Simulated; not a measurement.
# Cu2Cr4Se8, PBE: a self-consistent calculation at fixed positions

Program: an electronic-structure code (development build), plane waves with its own PAW datasets. The cell is a slab in vacuum. It was generated, and needn't be a real material.

## Input

Lengths are in Å, energies in eV and positions fractional. Keys for the starting density, mixing and convergence are left out.

```yaml
crystal:
  lattice:
    - [7.100165, 0.0, 0.0]
    - [3.206881, -6.62756, 0.0]
    - [0.0, 0.0, 14.807949]
  atoms:
    - { symbol: Cu, position: [0.367395, 0.335191, 0.304019] }
    - { symbol: Cu, position: [0.03447, 0.018535, 0.198768] }
    - { symbol: Cr, position: [0.534504, 0.535874, 0.046346] }
    - { symbol: Cr, position: [0.702413, 0.669639, 0.251027] }
    - { symbol: Cr, position: [0.040601, 0.534946, 0.043879] }
    - { symbol: Cr, position: [0.536555, 0.031275, 0.047739] }
    - { symbol: Se, position: [0.546603, 0.499431, 0.354643] }
    - { symbol: Se, position: [0.036884, 0.991499, 0.363035] }
    - { symbol: Se, position: [0.020354, 0.501416, 0.352605] }
    - { symbol: Se, position: [0.860808, 0.375627, 0.143146] }
    - { symbol: Se, position: [0.368079, 0.355704, 0.139192] }
    - { symbol: Se, position: [0.862248, 0.844202, 0.140867] }
    - { symbol: Se, position: [0.548791, 0.975065, 0.356065] }
    - { symbol: Se, position: [0.387688, 0.847588, 0.143844] }
kpoints:
  mp_grid: { grid: [3, 3, 1], shift: [0.5, 0.0, 0.0] }
magnetization:
  spin_polarized: false
scf:
  occupations: { method: fermi_dirac }
  lower_state_search: "off"
hamiltonian:
  pseudopotentials: { kind: paw }
  xc: pbe
basis:
  ecutwfc: 420
```

## Result

- Free energy: -70504.6008 eV per cell, -5036.0429 eV per atom (its zero depends on the PAW datasets)
- Energy extrapolated to zero smearing: -70504.0691 eV per cell
- Valence electrons: 222
- k-points at the start of the run: 5
- Spin: not polarised

Electrons near each atom are the smooth valence density's integral over a sphere (radii in Å: Cu 1.40, Cr 1.40, Se 1.40). The spheres may overlap, only waves up to 11 Å⁻¹ are summed, and the values aren't ionic charges.

| Atom | Electrons |
|---|---|
| Cu 1 | 18.70 |
| Cu 2 | 18.62 |
| Cr 3 | 12.97 |
| Cr 4 | 13.25 |
| Cr 5 | 12.97 |
| Cr 6 | 12.99 |
| Se 7 | 14.89 |
| Se 8 | 14.65 |
| Se 9 | 14.81 |
| Se 10 | 15.03 |
| Se 11 | 15.04 |
| Se 12 | 15.09 |
| Se 13 | 14.75 |
| Se 14 | 15.06 |

Long-wave Fourier components of the smooth valence density, as its integral over the cell times exp(-iG·r), in electrons:

| h k l | d, Å | Re | Im |
|---|---|---|---|
| 0 0 1 | 14.808 | 39.3 | -159 |
| 0 0 2 | 7.404 | -35.1 | -21.0 |
| 0 1 0 | 6.628 | -12.7 | 2.26 |
| 1 0 0 | 6.391 | -11.9 | 2.94 |
| 1 1 0 | 6.122 | -12.4 | 4.41 |
| 0 1 1 | 6.049 | -5.89 | 10.5 |
| 0 1 -1 | 6.049 | -5.42 | 2.63 |
| 1 0 1 | 5.868 | -3.25 | 8.07 |
| 1 0 -1 | 5.868 | -5.43 | 1.01 |
| 1 1 1 | 5.658 | -5.90 | 4.05 |
| 1 1 -1 | 5.658 | -6.47 | -4.82 |
| 0 1 2 | 4.938 | -0.03 | -3.10 |
| 0 1 -2 | 4.938 | -17.0 | 10.6 |
| 0 0 3 | 4.936 | 23.9 | -44.7 |

This state isn't known to be the ground state.
